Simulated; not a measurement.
# Ni4Si2O8, r2SCAN: a self-consistent calculation at fixed positions

Program: an electronic-structure code (development build), plane waves with its own PAW datasets. The cell matches entry 9005821 of the Crystallography Open Database, at 0.983 times its volume per atom.

## Input

Lengths are in Å, energies in eV and positions fractional. Keys for the starting density, mixing and convergence are left out.

```yaml
crystal:
  lattice:
    - [0.0, 4.022812, 4.022812]
    - [4.022812, 0.0, 4.022812]
    - [4.022812, 4.022812, 0.0]
  atoms:
    - { symbol: Ni, position: [0.625, 0.625, 0.625] }
    - { symbol: Ni, position: [0.125, 0.625, 0.625] }
    - { symbol: Ni, position: [0.625, 0.625, 0.125] }
    - { symbol: Ni, position: [0.625, 0.125, 0.625] }
    - { symbol: Si, position: [0.0, 0.0, 0.0] }
    - { symbol: Si, position: [0.25, 0.25, 0.25] }
    - { symbol: O, position: [0.3685, 0.3685, 0.3685] }
    - { symbol: O, position: [0.3555, 0.8815, 0.8815] }
    - { symbol: O, position: [0.3685, 0.3685, 0.8945] }
    - { symbol: O, position: [0.8815, 0.3555, 0.8815] }
    - { symbol: O, position: [0.8945, 0.3685, 0.3685] }
    - { symbol: O, position: [0.8815, 0.8815, 0.8815] }
    - { symbol: O, position: [0.3685, 0.8945, 0.3685] }
    - { symbol: O, position: [0.8815, 0.8815, 0.3555] }
kpoints:
  mp_grid: { grid: [4, 4, 4], shift: [0.0, 0.0, 0.0] }
magnetization:
  spin_polarized: false
scf:
  occupations: { method: fermi_dirac }
  lower_state_search: "off"
hamiltonian:
  pseudopotentials: { kind: paw }
  xc: r2scan
basis:
  ecutwfc: 500
```

## Result

- Free energy: -29208.2847 eV per cell, -2086.3060 eV per atom (its zero depends on the PAW datasets)
- Energy extrapolated to zero smearing: -29207.9451 eV per cell
- Valence electrons: 128
- k-points at the start of the run: 8
- Spin: not polarised

Electrons near each atom are the smooth valence density's integral over a sphere (radii in Å: Ni 1.38, Si 1.40, O 0.95). The spheres may overlap, only waves up to 11 Å⁻¹ are summed, and the values aren't ionic charges.

| Atom | Electrons |
|---|---|
| Ni 1 | 17.72 |
| Ni 2 | 17.72 |
| Ni 3 | 17.72 |
| Ni 4 | 17.72 |
| Si 5 | 6.77 |
| Si 6 | 6.77 |
| O 7 | 5.86 |
| O 8 | 5.86 |
| O 9 | 5.86 |
| O 10 | 5.86 |
| O 11 | 5.86 |
| O 12 | 5.86 |
| O 13 | 5.86 |
| O 14 | 5.86 |

Long-wave Fourier components of the smooth valence density, as its integral over the cell times exp(-iG·r), in electrons:

| h k l | d, Å | Re | Im |
|---|---|---|---|
| 0 0 1 | 4.645 | -18.2 | 18.2 |
| 0 1 0 | 4.645 | -18.2 | 18.2 |
| 1 0 0 | 4.645 | -18.2 | 18.2 |
| 1 1 1 | 4.645 | -18.2 | -18.2 |
| 1 2 1 | 2.845 | 1.70 | 0.00 |
| 2 1 1 | 2.845 | 1.70 | 0.00 |
| 0 1 -1 | 2.845 | 1.70 | 0.00 |
| 1 0 -1 | 2.845 | 1.70 | 0.00 |
| 1 1 2 | 2.845 | 1.70 | 0.00 |
| 1 -1 0 | 2.845 | 1.70 | 0.00 |
| 0 1 2 | 2.426 | 18.0 | 18.0 |
| 0 2 1 | 2.426 | 18.0 | 18.0 |
| 1 0 2 | 2.426 | 18.0 | 18.0 |
| 1 1 -1 | 2.426 | 18.0 | -18.0 |

This state isn't known to be the ground state.
